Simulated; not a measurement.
# Pd6Nd2, PBE +U: a self-consistent calculation at fixed positions

Program: an electronic-structure code (development build), plane waves with its own PAW datasets. The cell matches entry 1522672 of the Crystallography Open Database, at 0.969 times its volume per atom.

## Input

Lengths are in Å, energies in eV and positions fractional. Keys for the starting density, mixing and convergence are left out.

```yaml
crystal:
  lattice:
    - [4.08636902, 0.0, 0.0]
    - [0.0, 4.08636902, 0.0]
    - [0.0, 0.0, 8.17273804]
  atoms:
    - { symbol: Pd, position: [0.0, 0.5, 0.25], spin: 1.0 }
    - { symbol: Pd, position: [0.0, 0.5, 0.75], spin: -1.0 }
    - { symbol: Pd, position: [0.5, 0.0, 0.25], spin: 1.0 }
    - { symbol: Pd, position: [0.5, 0.0, 0.75], spin: -1.0 }
    - { symbol: Pd, position: [0.5, 0.5, 0.0], spin: 1.0 }
    - { symbol: Pd, position: [0.5, 0.5, 0.5], spin: -1.0 }
    - { symbol: Nd, position: [0.0, 0.0, 0.0], spin: 3.0 }
    - { symbol: Nd, position: [0.0, 0.0, 0.5], spin: -3.0 }
kpoints:
  mp_grid: { grid: [5, 5, 3], shift: [0.0, 0.0, 0.5] }
magnetization:
  spin_polarized: true
scf:
  occupations: { method: fermi_dirac }
hamiltonian:
  pseudopotentials: { kind: paw }
  xc: pbe
  hubbard:
    projectors: all-electron-ortho-atomic
    sites: [{ species: Nd, l: f, u_eff: 3.57 }]
basis:
  ecutwfc: 420
```

## Result

- Free energy: -56503.8424 eV per cell, -7062.9803 eV per atom (its zero depends on the PAW datasets)
- Energy extrapolated to zero smearing: -56503.8016 eV per cell
- Valence electrons: 136
- k-points at the start of the run: 38 (the crystal's symmetry wasn't imposed)
- Spin: collinear
- Total spin moment of the cell: about 0.0 μB

Electrons near each atom are the smooth valence density's integral over a sphere (radii in Å: Pd 1.40, Nd 1.40). The spheres may overlap, only waves up to 11 Å⁻¹ are summed, and the values aren't ionic charges. The spin moments are the program's own, from other spheres that don't overlap.

| Atom | Electrons | Spin moment, μB |
|---|---|---|
| Pd 1 | 17.39 | 0.00 |
| Pd 2 | 17.39 | 0.00 |
| Pd 3 | 17.39 | 0.00 |
| Pd 4 | 17.39 | 0.00 |
| Pd 5 | 17.39 | -0.01 |
| Pd 6 | 17.39 | 0.01 |
| Nd 7 | 11.74 | 2.99 |
| Nd 8 | 11.74 | -2.99 |

Long-wave Fourier components of the smooth valence density, as its integral over the cell times exp(-iG·r), in electrons:

| h k l | d, Å | Re | Im |
|---|---|---|---|
| 0 0 2 | 4.086 | -10.4 | 0.00 |
| 0 1 0 | 4.086 | -10.4 | 0.00 |
| 1 0 0 | 4.086 | -10.4 | 0.00 |
| 0 1 2 | 2.889 | -10.2 | 0.00 |
| 0 1 -2 | 2.889 | -10.2 | 0.00 |
| 1 0 2 | 2.889 | -10.2 | 0.00 |
| 1 0 -2 | 2.889 | -10.2 | 0.00 |
| 1 1 0 | 2.889 | -10.2 | 0.00 |
| 1 -1 0 | 2.889 | -10.2 | 0.00 |
| 1 1 2 | 2.359 | 64.3 | 0.00 |
| 1 1 -2 | 2.359 | 64.3 | 0.00 |
| 1 -1 2 | 2.359 | 64.3 | 0.00 |
| 1 -1 -2 | 2.359 | 64.3 | 0.00 |
| 0 0 4 | 2.043 | 52.4 | 0.00 |

This state isn't known to be the ground state. An open f shell has many self-consistent states, and a run often ends in a higher one.
